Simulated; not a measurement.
# La2Co4B3Si, r2SCAN: a self-consistent calculation at fixed positions

Program: an electronic-structure code (development build), plane waves with its own PAW datasets. The cell is a crystal's, with a point defect. It was generated, and needn't be a real material.

## Input

Lengths are in Å, energies in eV and positions fractional. Keys for the starting density, mixing and convergence are left out.

```yaml
crystal:
  lattice:
    - [-1.919033, 1.962676, 5.313922]
    - [3.824999, -0.004263, -0.003116]
    - [-0.008525, 7.365431, 0.168753]
  atoms:
    - { symbol: La, position: [0.007479, 0.023533, 0.983356] }
    - { symbol: La, position: [0.008622, 0.008518, 0.487272] }
    - { symbol: Co, position: [0.511468, 0.214765, 0.639205] }
    - { symbol: Co, position: [0.514427, 0.230701, 0.128808] }
    - { symbol: Co, position: [0.513809, 0.732384, 0.881587] }
    - { symbol: Co, position: [0.485824, 0.728841, 0.379412] }
    - { symbol: B, position: [0.754494, 0.401684, 0.330674] }
    - { symbol: B, position: [0.734954, 0.375674, 0.820618] }
    - { symbol: B, position: [0.239599, 0.638352, 0.189194] }
    - { symbol: Si, position: [0.258763, 0.639751, 0.67891] }
kpoints:
  mp_grid: { grid: [4, 5, 3], shift: [0.0, 0.0, 0.0] }
magnetization:
  spin_polarized: false
scf:
  occupations: { method: tetrahedron }
  lower_state_search: "off"
hamiltonian:
  pseudopotentials: { kind: paw }
  xc: r2scan
basis:
  ecutwfc: 500
```

## Result

- Free energy: -34164.4645 eV per cell, -3416.4464 eV per atom (its zero depends on the PAW datasets)
- Valence electrons: 103
- k-points at the start of the run: 31
- Spin: not polarised

Electrons near each atom are the smooth valence density's integral over a sphere (radii in Å: La 1.40, Co 1.39, B 1.15, Si 1.40). The spheres may overlap, only waves up to 11 Å⁻¹ are summed, and the values aren't ionic charges.

| Atom | Electrons |
|---|---|
| La 1 | 8.29 |
| La 2 | 8.30 |
| Co 3 | 17.01 |
| Co 4 | 16.72 |
| Co 5 | 16.87 |
| Co 6 | 16.90 |
| B 7 | 2.51 |
| B 8 | 2.65 |
| B 9 | 2.53 |
| Si 10 | 4.01 |

Long-wave Fourier components of the smooth valence density, as its integral over the cell times exp(-iG·r), in electrons:

| h k l | d, Å | Re | Im |
|---|---|---|---|
| 0 0 1 | 6.851 | 0.34 | 1.29 |
| 1 0 0 | 5.266 | -46.0 | 1.30 |
| 1 0 1 | 5.200 | -2.37 | 1.54 |
| 1 -1 0 | 3.597 | 2.11 | 0.60 |
| 0 1 0 | 3.593 | 6.92 | -0.43 |
| 1 0 -1 | 3.587 | 0.87 | 2.80 |
| 1 0 2 | 3.524 | 8.44 | 1.25 |
| 0 0 2 | 3.426 | 4.54 | 2.36 |
| 1 -1 1 | 3.366 | 2.64 | 0.33 |
| 0 1 1 | 3.358 | 0.45 | 0.48 |
| 0 1 -1 | 3.031 | -1.41 | -2.67 |
| 1 -1 -1 | 3.030 | 1.24 | -1.13 |
| 2 0 1 | 2.831 | 3.35 | -2.94 |
| 2 -1 1 | 2.674 | -3.60 | -0.36 |

This state isn't known to be the ground state.
